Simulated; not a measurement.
# Re3Zr3Sn3, PBE: a self-consistent calculation at fixed positions

Program: an electronic-structure code (development build), plane waves with its own PAW datasets. The cell is disordered. It was generated, and needn't be a real material.

## Input

Lengths are in Å, energies in eV and positions fractional. Keys for the starting density, mixing and convergence are left out.

```yaml
crystal:
  lattice:
    - [5.372418, -1.28588, 0.556283]
    - [-0.286078, 4.557396, -4.595261]
    - [0.396084, 1.888484, 5.656001]
  atoms:
    - { symbol: Re, position: [0.005362, 0.684915, 0.348873] }
    - { symbol: Zr, position: [0.634515, 0.863803, 0.289846] }
    - { symbol: Zr, position: [0.40311, 0.27123, 0.711714] }
    - { symbol: Zr, position: [0.011818, 0.314767, 0.44135] }
    - { symbol: Sn, position: [0.253109, 0.9796, 0.182963] }
    - { symbol: Sn, position: [0.292986, 0.77712, 0.723129] }
    - { symbol: Sn, position: [0.5224, 0.487648, 0.400047] }
    - { symbol: Re, position: [0.747328, 0.244064, 0.009158] }
    - { symbol: Re, position: [0.807359, 0.799447, 0.80689] }
kpoints:
  mp_grid: { grid: [4, 3, 4], shift: [0.0, 0.0, 0.0] }
magnetization:
  spin_polarized: false
scf:
  occupations: { method: fermi_dirac }
  lower_state_search: "off"
hamiltonian:
  pseudopotentials: { kind: paw }
  xc: pbe
basis:
  ecutwfc: 420
```

## Result

- Free energy: -63219.7393 eV per cell, -7024.4155 eV per atom (its zero depends on the PAW datasets)
- Energy extrapolated to zero smearing: -63219.6038 eV per cell
- Valence electrons: 123
- k-points at the start of the run: 26
- Spin: not polarised

Electrons near each atom are the smooth valence density's integral over a sphere (radii in Å: Re 1.40, Zr 1.40, Sn 1.40). The spheres may overlap, only waves up to 11 Å⁻¹ are summed, and the values aren't ionic charges.

| Atom | Electrons |
|---|---|
| Re 1 | 13.86 |
| Zr 2 | 10.28 |
| Zr 3 | 10.08 |
| Zr 4 | 10.38 |
| Sn 5 | 12.82 |
| Sn 6 | 12.81 |
| Sn 7 | 12.94 |
| Re 8 | 13.55 |
| Re 9 | 13.61 |

Long-wave Fourier components of the smooth valence density, as its integral over the cell times exp(-iG·r), in electrons:

| h k l | d, Å | Re | Im |
|---|---|---|---|
| 0 1 0 | 5.568 | 2.39 | 11.9 |
| 1 0 0 | 5.330 | -2.79 | 3.42 |
| 0 0 1 | 5.325 | -10.4 | -8.52 |
| 0 1 -1 | 5.174 | 20.3 | -6.63 |
| 1 -1 0 | 4.498 | -2.61 | -12.2 |
| 1 -1 1 | 4.162 | -13.2 | 0.69 |
| 1 0 -1 | 3.857 | -2.90 | 16.1 |
| 1 0 1 | 3.684 | 0.94 | 4.81 |
| 1 1 0 | 3.420 | 3.65 | 1.56 |
| 1 1 -1 | 3.383 | 17.0 | -3.05 |
| 0 1 1 | 3.200 | 14.1 | -5.08 |
| 0 2 -1 | 3.102 | -0.17 | 22.6 |
| 1 -2 1 | 3.067 | 6.66 | -6.37 |
| 1 -1 -1 | 2.993 | -5.33 | -6.53 |

This state isn't known to be the ground state.
